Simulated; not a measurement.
# Bi8Ti4, a composed functional: a self-consistent calculation at fixed positions

Program: an electronic-structure code (development build), plane waves with its own PAW datasets. The cell matches entry 2241797 of the Crystallography Open Database, at 1.019 times its volume per atom.

## Input

Lengths are in Å, energies in eV and positions fractional. Keys for the starting density, mixing and convergence are left out.

```yaml
crystal:
  lattice:
    - [0.0, 5.19083778, 9.80645898]
    - [2.90119298, 0.0, 9.80645898]
    - [2.90119298, 5.19083778, 0.0]
  atoms:
    - { symbol: Bi, position: [0.04615, 0.04615, 0.20385] }
    - { symbol: Bi, position: [0.20385, 0.20385, 0.04615] }
    - { symbol: Bi, position: [0.95385, 0.95385, 0.79615] }
    - { symbol: Bi, position: [0.79615, 0.79615, 0.95385] }
    - { symbol: Bi, position: [0.4571, 0.7929, 0.4571] }
    - { symbol: Bi, position: [0.7929, 0.4571, 0.7929] }
    - { symbol: Bi, position: [0.5429, 0.2071, 0.5429] }
    - { symbol: Bi, position: [0.2071, 0.5429, 0.2071] }
    - { symbol: Ti, position: [0.49898, 0.49898, 0.75102] }
    - { symbol: Ti, position: [0.75102, 0.75102, 0.49898] }
    - { symbol: Ti, position: [0.50102, 0.50102, 0.24898] }
    - { symbol: Ti, position: [0.24898, 0.24898, 0.50102] }
kpoints:
  mp_grid: { grid: [4, 4, 4], shift: [0.0, 0.0, 0.0] }
magnetization:
  spin_polarized: false
scf:
  occupations: { method: fermi_dirac }
  lower_state_search: "off"
hamiltonian:
  pseudopotentials: { kind: paw }
  xc: { exchange: pbe, correlation: vwn5 }
basis:
  ecutwfc: 420
```

## Result

- Free energy: -110057.4929 eV per cell, -9171.4577 eV per atom (its zero depends on the PAW datasets)
- Energy extrapolated to zero smearing: -110057.3752 eV per cell
- Valence electrons: 168
- k-points at the start of the run: 18
- Spin: not polarised

Electrons near each atom are the smooth valence density's integral over a sphere (radii in Å: Bi 1.40, Ti 1.40). The spheres may overlap, only waves up to 11 Å⁻¹ are summed, and the values aren't ionic charges.

| Atom | Electrons |
|---|---|
| Bi 1 | 12.94 |
| Bi 2 | 12.94 |
| Bi 3 | 12.94 |
| Bi 4 | 12.94 |
| Bi 5 | 12.96 |
| Bi 6 | 12.96 |
| Bi 7 | 12.96 |
| Bi 8 | 12.96 |
| Ti 9 | 10.83 |
| Ti 10 | 10.83 |
| Ti 11 | 10.83 |
| Ti 12 | 10.83 |

Long-wave Fourier components of the smooth valence density, as the integral over the cell of the density times exp(-iG·r), in electrons:

| h k l | d, Å | Re | Im |
|---|---|---|---|
| 0 0 1 | 4.904 | -6.76 | 0.00 |
| 0 1 0 | 4.904 | -6.76 | 0.00 |
| 1 0 0 | 4.904 | -6.76 | 0.00 |
| 1 1 1 | 4.904 | 6.76 | 0.00 |
| 2 2 0 | 4.903 | 11.3 | 0.00 |
| 0 1 -1 | 4.588 | 1.09 | 0.00 |
| 2 1 1 | 4.588 | -1.09 | 0.00 |
| 1 1 -1 | 4.004 | 6.32 | 0.00 |
| 2 1 0 | 4.004 | -6.32 | 0.00 |
| 1 2 0 | 4.004 | -6.32 | 0.00 |
| 2 2 1 | 4.004 | -6.32 | 0.00 |
| 2 2 -1 | 3.101 | 15.1 | 0.00 |
| 3 2 0 | 3.101 | 15.1 | 0.00 |
| 2 3 0 | 3.101 | 15.1 | 0.00 |

This state isn't known to be the ground state.
